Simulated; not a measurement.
# Rb2Ag6Se4, PBE: a self-consistent calculation at fixed positions

Program: an electronic-structure code (development build), plane waves with its own PAW datasets. The cell is a crystal's, with a point defect. It was generated, and needn't be a real material.

## Input

Lengths are in Å, energies in eV and positions fractional. Keys for the starting density, mixing and convergence are left out.

```yaml
crystal:
  lattice:
    - [-0.005502, 4.268958, -0.006522]
    - [8.049211, -2.144851, -0.001615]
    - [3.366698, 0.007999, -8.051829]
  atoms:
    - { symbol: Rb, position: [0.130555, 0.293602, 0.948778] }
    - { symbol: Rb, position: [0.927029, 0.74067, 0.045671] }
    - { symbol: Ag, position: [0.625851, 0.188087, 0.365493] }
    - { symbol: Ag, position: [0.470632, 0.857092, 0.629175] }
    - { symbol: Se, position: [0.46879, 0.036664, 0.776804] }
    - { symbol: Se, position: [0.428736, 0.923419, 0.243039] }
    - { symbol: Se, position: [0.026128, 0.114771, 0.58571] }
    - { symbol: Ag, position: [0.966581, 0.910638, 0.394862] }
    - { symbol: Se, position: [0.18389, 0.399257, 0.283862] }
    - { symbol: Ag, position: [0.738555, 0.596184, 0.695522] }
    - { symbol: Ag, position: [0.643973, 0.350092, 0.555157] }
    - { symbol: Ag, position: [0.267872, 0.590192, 0.468517] }
kpoints:
  mp_grid: { grid: [5, 3, 3], shift: [0.0, 0.5, 0.0] }
magnetization:
  spin_polarized: false
scf:
  occupations: { method: fermi_dirac }
  lower_state_search: "off"
hamiltonian:
  pseudopotentials: { kind: paw }
  xc: pbe
basis:
  ecutwfc: 420
```

## Result

- Free energy: -73953.3074 eV per cell, -6162.7756 eV per atom (its zero depends on the PAW datasets)
- Energy extrapolated to zero smearing: -73953.2296 eV per cell
- Valence electrons: 196
- k-points at the start of the run: 23
- Spin: not polarised

Electrons near each atom are the smooth valence density's integral over a sphere (radii in Å: Rb 1.40, Ag 1.40, Se 1.40). The spheres may overlap, only waves up to 11 Å⁻¹ are summed, and the values aren't ionic charges.

| Atom | Electrons |
|---|---|
| Rb 1 | 7.48 |
| Rb 2 | 7.51 |
| Ag 3 | 18.28 |
| Ag 4 | 18.31 |
| Se 5 | 15.25 |
| Se 6 | 15.19 |
| Se 7 | 15.12 |
| Ag 8 | 18.26 |
| Se 9 | 15.08 |
| Ag 10 | 18.10 |
| Ag 11 | 18.26 |
| Ag 12 | 18.10 |

Long-wave Fourier components of the smooth valence density, as its integral over the cell times exp(-iG·r), in electrons:

| h k l | d, Å | Re | Im |
|---|---|---|---|
| 0 0 1 | 8.050 | -76.3 | 1.03 |
| 0 1 0 | 7.422 | 17.1 | -2.67 |
| 0 1 1 | 6.958 | -8.86 | 2.55 |
| 0 1 -1 | 4.636 | 7.04 | 6.63 |
| 0 1 2 | 4.303 | -1.58 | 1.75 |
| 1 -1 0 | 4.106 | -18.2 | 0.29 |
| 1 0 0 | 4.099 | -20.1 | -0.63 |
| 0 0 2 | 4.025 | -6.47 | -1.53 |
| 0 2 1 | 4.010 | 19.5 | 5.56 |
| 1 0 1 | 3.826 | -10.3 | -21.8 |
| 1 -1 -1 | 3.822 | -9.82 | -10.7 |
| 0 2 0 | 3.711 | 13.2 | 10.4 |
| 1 -1 1 | 3.513 | 19.3 | 2.33 |
| 1 0 -1 | 3.501 | 28.3 | 7.64 |

This state isn't known to be the ground state.
